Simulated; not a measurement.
# KYbSe2, r2SCAN: a self-consistent calculation at fixed positions

Program: an electronic-structure code (development build), plane waves with its own PAW datasets. The cell is a known structure type with other elements put in, at an estimated volume. It was generated, and needn't be a real material.

## Input

Lengths are in Å, energies in eV and positions fractional. Keys for the starting density, mixing and convergence are left out.

```yaml
crystal:
  lattice:
    - [4.109288, 0.0, 0.0]
    - [-2.054644, 3.558748, 0.0]
    - [0.0, -2.372495, 7.541215]
  atoms:
    - { symbol: K, position: [0.0, 0.0, 0.0] }
    - { symbol: Yb, position: [0.5, 0.0, 0.5] }
    - { symbol: Se, position: [0.23346, 0.46692, 0.70038] }
    - { symbol: Se, position: [0.76654, 0.53308, 0.29962] }
kpoints:
  mp_grid: { grid: [5, 5, 3], shift: [0.0, 0.5, 0.5] }
magnetization:
  spin_polarized: false
scf:
  occupations: { method: fermi_dirac, width: 0.0162 }
  lower_state_search: standard
hamiltonian:
  pseudopotentials: { kind: paw }
  xc: r2scan
basis:
  ecutwfc: 500
```

## Result

- Free energy: -26311.6112 eV per cell, -6577.9028 eV per atom (its zero depends on the PAW datasets)
- Energy extrapolated to zero smearing: -26311.6089 eV per cell
- Valence electrons: 65
- k-points at the start of the run: 24
- Spin: not polarised

Electrons near each atom are the smooth valence density's integral over a sphere (radii in Å: K 1.40, Yb 1.40, Se 1.40). The spheres may overlap, only waves up to 11 Å⁻¹ are summed, and the values aren't ionic charges.

| Atom | Electrons |
|---|---|
| K 1 | 7.87 |
| Yb 2 | 21.97 |
| Se 3 | 15.15 |
| Se 4 | 15.15 |

Long-wave Fourier components of the smooth valence density, as its integral over the cell times exp(-iG·r), in electrons:

| h k l | d, Å | Re | Im |
|---|---|---|---|
| 0 0 1 | 7.541 | -23.5 | 0.00 |
| 0 0 2 | 3.771 | 4.06 | 0.00 |
| 1 0 0 | 3.515 | -9.54 | 0.00 |
| 1 -1 0 | 3.515 | -9.54 | 0.00 |
| 0 1 -1 | 3.515 | -9.54 | 0.00 |
| 0 1 0 | 3.395 | -0.03 | 0.00 |
| 0 1 -2 | 3.012 | 41.6 | 0.00 |
| 1 0 1 | 3.012 | 41.6 | 0.00 |
| 1 -1 -1 | 3.012 | 41.6 | 0.00 |
| 0 1 1 | 2.797 | -0.62 | 0.00 |
| 1 0 -2 | 2.797 | -0.62 | 0.00 |
| 1 -1 2 | 2.797 | -0.62 | 0.00 |
| 0 0 3 | 2.514 | 4.98 | 0.00 |
| 0 1 -3 | 2.393 | -22.3 | 0.00 |

This state isn't known to be the ground state.
